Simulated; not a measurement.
# Ru2Br6Cu2Fe2S4, PBE: a self-consistent calculation at fixed positions

Program: an electronic-structure code (development build), plane waves with its own PAW datasets. The cell is a stack of two films. It was generated, and needn't be a real material.

## Input

Lengths are in Å, energies in eV and positions fractional. Keys for the starting density, mixing and convergence are left out.

```yaml
crystal:
  lattice:
    - [5.476114, 0.004547, 0.057694]
    - [0.004804, 5.807408, -0.040977]
    - [0.119396, -0.080278, 11.532793]
  atoms:
    - { symbol: Ru, position: [0.753692, 0.220423, 0.489676] }
    - { symbol: Ru, position: [0.252485, 0.208291, 0.478479] }
    - { symbol: Br, position: [0.01197, 0.870622, 0.089787] }
    - { symbol: Br, position: [0.479851, 0.563683, 0.08715] }
    - { symbol: Br, position: [0.99459, 0.910105, 0.478229] }
    - { symbol: Br, position: [0.506122, 0.057174, 0.322263] }
    - { symbol: Br, position: [0.987227, 0.378408, 0.303187] }
    - { symbol: Br, position: [0.511933, 0.544861, 0.473213] }
    - { symbol: Cu, position: [0.486522, 0.887931, 0.633424] }
    - { symbol: Cu, position: [0.955665, 0.388185, 0.64284] }
    - { symbol: Fe, position: [0.97023, 0.894312, 0.836519] }
    - { symbol: Fe, position: [0.478129, 0.381625, 0.823528] }
    - { symbol: S, position: [0.72351, 0.13955, 0.698453] }
    - { symbol: S, position: [0.719944, 0.651675, 0.946542] }
    - { symbol: S, position: [0.230521, 0.632901, 0.711895] }
    - { symbol: S, position: [0.215535, 0.134343, 0.946557] }
kpoints:
  mp_grid: { grid: [4, 3, 2], shift: [0.0, 0.5, 0.0] }
magnetization:
  spin_polarized: false
scf:
  occupations: { method: fermi_dirac }
  lower_state_search: "off"
hamiltonian:
  pseudopotentials: { kind: paw }
  xc: pbe
basis:
  ecutwfc: 420
```

## Result

- Free energy: -54270.0461 eV per cell, -3391.8779 eV per atom (its zero depends on the PAW datasets)
- Energy extrapolated to zero smearing: -54269.7498 eV per cell
- Valence electrons: 168
- k-points at the start of the run: 14
- Spin: not polarised

Electrons near each atom are the smooth valence density's integral over a sphere (radii in Å: Ru 1.40, Br 1.40, Cu 1.40, Fe 1.40, S 1.32). The spheres may overlap, only waves up to 11 Å⁻¹ are summed, and the values aren't ionic charges.

| Atom | Electrons |
|---|---|
| Ru 1 | 15.58 |
| Ru 2 | 15.36 |
| Br 3 | 6.00 |
| Br 4 | 6.14 |
| Br 5 | 6.54 |
| Br 6 | 6.16 |
| Br 7 | 6.02 |
| Br 8 | 6.36 |
| Cu 9 | 18.67 |
| Cu 10 | 19.05 |
| Fe 11 | 15.36 |
| Fe 12 | 15.33 |
| S 13 | 5.73 |
| S 14 | 5.38 |
| S 15 | 5.39 |
| S 16 | 5.14 |

Long-wave Fourier components of the smooth valence density, as its integral over the cell times exp(-iG·r), in electrons:

| h k l | d, Å | Re | Im |
|---|---|---|---|
| 0 0 1 | 11.530 | -38.9 | 46.0 |
| 0 1 0 | 5.807 | 6.40 | -22.7 |
| 0 0 2 | 5.765 | 12.8 | -2.68 |
| 1 0 0 | 5.475 | -0.57 | 4.00 |
| 0 1 -1 | 5.216 | -4.02 | 29.8 |
| 0 1 1 | 5.157 | -8.89 | 27.6 |
| 1 0 1 | 4.987 | -0.94 | -4.29 |
| 1 0 -1 | 4.906 | 6.34 | -2.72 |
| 0 1 -2 | 4.120 | -3.14 | -15.3 |
| 0 1 2 | 4.063 | 17.5 | -7.51 |
| 1 0 2 | 4.012 | 2.89 | 0.54 |
| 1 1 0 | 3.987 | 4.65 | -5.08 |
| 1 -1 0 | 3.980 | 1.01 | 1.47 |
| 1 0 -2 | 3.929 | -3.54 | -1.56 |

This state isn't known to be the ground state.
